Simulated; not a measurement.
# Ca4Pd2Sn6, PBE: a self-consistent calculation at fixed positions

Program: an electronic-structure code (development build), plane waves with its own PAW datasets. The cell is a known structure type with other elements put in, then strained and with its atoms displaced. It was generated, and needn't be a real material.

## Input

Lengths are in Å, energies in eV and positions fractional. Keys for the starting density, mixing and convergence are left out.

```yaml
crystal:
  lattice:
    - [4.520646, 7.868497, 0.123251]
    - [-4.470392, 7.839483, 0.115206]
    - [0.003971, 0.067964, 4.557963]
  atoms:
    - { symbol: Ca, position: [0.996212, 0.996311, 0.481924] }
    - { symbol: Ca, position: [0.504177, 0.008457, 0.998282] }
    - { symbol: Ca, position: [0.997982, 0.492343, 0.001374] }
    - { symbol: Ca, position: [0.501993, 0.497946, 0.010675] }
    - { symbol: Pd, position: [0.329017, 0.335413, 0.996766] }
    - { symbol: Pd, position: [0.661599, 0.652454, 0.996986] }
    - { symbol: Sn, position: [0.16672, 0.159268, 0.023295] }
    - { symbol: Sn, position: [0.83083, 0.33093, 0.006921] }
    - { symbol: Sn, position: [0.658657, 0.170757, 0.005069] }
    - { symbol: Sn, position: [0.832383, 0.830305, 0.999811] }
    - { symbol: Sn, position: [0.169943, 0.665962, 0.002103] }
    - { symbol: Sn, position: [0.330912, 0.840161, 0.004197] }
kpoints:
  mp_grid: { grid: [3, 3, 4], shift: [0.5, 0.5, 0.0] }
magnetization:
  spin_polarized: false
scf:
  occupations: { method: fermi_dirac }
  lower_state_search: "off"
hamiltonian:
  pseudopotentials: { kind: paw }
  xc: pbe
basis:
  ecutwfc: 420
```

## Result

- Free energy: -57350.7958 eV per cell, -4779.2330 eV per atom (its zero depends on the PAW datasets)
- Energy extrapolated to zero smearing: -57350.7603 eV per cell
- Valence electrons: 160
- k-points at the start of the run: 19
- Spin: not polarised

Electrons near each atom are the smooth valence density's integral over a sphere (radii in Å: Ca 1.40, Pd 1.40, Sn 1.40). The spheres may overlap, only waves up to 11 Å⁻¹ are summed, and the values aren't ionic charges.

| Atom | Electrons |
|---|---|
| Ca 1 | 8.40 |
| Ca 2 | 9.11 |
| Ca 3 | 9.07 |
| Ca 4 | 9.18 |
| Pd 5 | 17.60 |
| Pd 6 | 17.59 |
| Sn 7 | 12.72 |
| Sn 8 | 12.73 |
| Sn 9 | 12.73 |
| Sn 10 | 12.63 |
| Sn 11 | 12.64 |
| Sn 12 | 12.70 |

Long-wave Fourier components of the smooth valence density, as its integral over the cell times exp(-iG·r), in electrons:

| h k l | d, Å | Re | Im |
|---|---|---|---|
| 1 1 0 | 7.851 | -2.37 | -0.81 |
| 1 0 0 | 7.824 | -5.13 | -0.24 |
| 0 1 0 | 7.781 | -5.09 | -1.65 |
| 0 0 1 | 4.556 | 109 | -3.55 |
| 2 1 0 | 4.536 | 7.90 | 0.76 |
| 1 2 0 | 4.511 | 7.80 | 2.73 |
| 1 -1 0 | 4.495 | 8.14 | -2.19 |
| 1 1 1 | 3.993 | -17.7 | -2.66 |
| 1 0 1 | 3.966 | -19.4 | -1.88 |
| 0 1 1 | 3.955 | -19.9 | -2.83 |
| 2 2 0 | 3.926 | -19.8 | -2.67 |
| 2 0 0 | 3.912 | -16.8 | -1.49 |
| 1 0 -1 | 3.910 | -17.4 | 0.95 |
| 0 1 -1 | 3.909 | -16.8 | -0.29 |

This state isn't known to be the ground state.
